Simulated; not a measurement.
# Os2H6, r2SCAN: a self-consistent calculation at fixed positions

Program: an electronic-structure code (development build), plane waves with its own PAW datasets. The cell is a known structure type with other elements put in, then strained and with its atoms displaced. It was generated, and needn't be a real material.

## Input

Lengths are in Å, energies in eV and positions fractional. Keys for the starting density, mixing and convergence are left out.

```yaml
crystal:
  lattice:
    - [4.103354, 0.049961, -0.053823]
    - [0.049961, 4.173373, 0.054258]
    - [-0.053823, 0.054258, 4.140638]
  atoms:
    - { symbol: Os, position: [0.991252, 0.991619, 0.045875] }
    - { symbol: Os, position: [0.514672, 0.502377, 0.513833] }
    - { symbol: H, position: [0.267295, 0.998095, 0.486081] }
    - { symbol: H, position: [0.513245, 0.737435, 0.974028] }
    - { symbol: H, position: [0.736538, 0.987255, 0.496477] }
    - { symbol: H, position: [0.475237, 0.288231, 0.009376] }
    - { symbol: H, position: [0.976418, 0.49824, 0.707723] }
    - { symbol: H, position: [0.970699, 0.461034, 0.272539] }
kpoints:
  mp_grid: { grid: [5, 4, 4], shift: [0.0, 0.0, 0.5] }
magnetization:
  spin_polarized: false
scf:
  occupations: { method: cold, width: 0.0271 }
  lower_state_search: "off"
hamiltonian:
  pseudopotentials: { kind: paw }
  xc: r2scan
basis:
  ecutwfc: 500
```

## Result

- Free energy: -22880.0314 eV per cell, -2860.0039 eV per atom (its zero depends on the PAW datasets)
- Energy extrapolated to zero smearing: -22880.0316 eV per cell
- Valence electrons: 38
- k-points at the start of the run: 40
- Spin: not polarised

Electrons near each atom are the smooth valence density's integral over a sphere (radii in Å: Os 1.40, H 0.66). The spheres may overlap, only waves up to 11 Å⁻¹ are summed, and the values aren't ionic charges.

| Atom | Electrons |
|---|---|
| Os 1 | 14.25 |
| Os 2 | 14.32 |
| H 3 | 0.53 |
| H 4 | 0.52 |
| H 5 | 0.52 |
| H 6 | 0.51 |
| H 7 | 0.53 |
| H 8 | 0.53 |

Long-wave Fourier components of the smooth valence density, as its integral over the cell times exp(-iG·r), in electrons:

| h k l | d, Å | Re | Im |
|---|---|---|---|
| 0 1 0 | 4.171 | -0.23 | 0.69 |
| 0 0 1 | 4.138 | -0.76 | -2.36 |
| 1 0 0 | 4.101 | -0.12 | 1.95 |
| 0 1 1 | 2.978 | 16.1 | -3.23 |
| 1 1 0 | 2.961 | 16.4 | -0.44 |
| 1 0 -1 | 2.953 | 15.9 | 2.97 |
| 0 1 -1 | 2.900 | 16.0 | 3.66 |
| 1 -1 0 | 2.889 | 16.3 | -0.68 |
| 1 0 1 | 2.875 | 15.5 | -3.80 |
| 1 -1 -1 | 2.411 | 0.25 | 2.00 |
| 1 1 -1 | 2.409 | -0.16 | 2.96 |
| 1 1 1 | 2.408 | 0.31 | 0.14 |
| 1 -1 1 | 2.329 | 0.27 | -0.70 |
| 0 2 0 | 2.086 | 11.9 | 0.82 |

This state isn't known to be the ground state.
